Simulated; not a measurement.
# LaSn3, PBEsol: a self-consistent calculation at fixed positions

Program: an electronic-structure code (development build), plane waves with its own PAW datasets. The cell is a known structure type with other elements put in, at an estimated volume. It was generated, and needn't be a real material.

## Input

Lengths are in Å, energies in eV and positions fractional. Keys for the starting density, mixing and convergence are left out.

```yaml
crystal:
  lattice:
    - [4.627925, 0.0, 0.0]
    - [0.0, 4.627925, 0.0]
    - [0.0, 0.0, 4.627925]
  atoms:
    - { symbol: La, position: [0.0, 0.0, 0.0] }
    - { symbol: Sn, position: [0.0, 0.5, 0.5] }
    - { symbol: Sn, position: [0.5, 0.0, 0.5] }
    - { symbol: Sn, position: [0.5, 0.5, 0.0] }
kpoints:
  mp_grid: { grid: [4, 4, 4], shift: [0.0, 0.0, 0.0] }
magnetization:
  spin_polarized: false
scf:
  occupations: { method: fermi_dirac }
  lower_state_search: "off"
hamiltonian:
  pseudopotentials: { kind: paw }
  xc: pbesol
basis:
  ecutwfc: 420
```

## Result

- Free energy: -24013.0538 eV per cell, -6003.2635 eV per atom (its zero depends on the PAW datasets)
- Energy extrapolated to zero smearing: -24013.0132 eV per cell
- Valence electrons: 53
- k-points at the start of the run: 10
- Spin: not polarised

Electrons near each atom are the smooth valence density's integral over a sphere (radii in Å: La 1.40, Sn 1.40). The spheres may overlap, only waves up to 11 Å⁻¹ are summed, and the values aren't ionic charges.

| Atom | Electrons |
|---|---|
| La 1 | 8.36 |
| Sn 2 | 12.29 |
| Sn 3 | 12.29 |
| Sn 4 | 12.29 |

Long-wave Fourier components of the smooth valence density, as its integral over the cell times exp(-iG·r), in electrons:

| h k l | d, Å | Re | Im |
|---|---|---|---|
| 0 0 1 | 4.628 | -3.88 | 0.00 |
| 0 1 0 | 4.628 | -3.88 | 0.00 |
| 1 0 0 | 4.628 | -3.88 | 0.00 |
| 0 1 1 | 3.272 | -4.20 | 0.00 |
| 0 1 -1 | 3.272 | -4.20 | 0.00 |
| 1 0 1 | 3.272 | -4.20 | 0.00 |
| 1 0 -1 | 3.272 | -4.20 | 0.00 |
| 1 1 0 | 3.272 | -4.20 | 0.00 |
| 1 -1 0 | 3.272 | -4.20 | 0.00 |
| 1 1 1 | 2.672 | 25.0 | 0.00 |
| 1 1 -1 | 2.672 | 25.0 | 0.00 |
| 1 -1 1 | 2.672 | 25.0 | 0.00 |
| 1 -1 -1 | 2.672 | 25.0 | 0.00 |
| 0 0 2 | 2.314 | 21.0 | 0.00 |

This state isn't known to be the ground state.
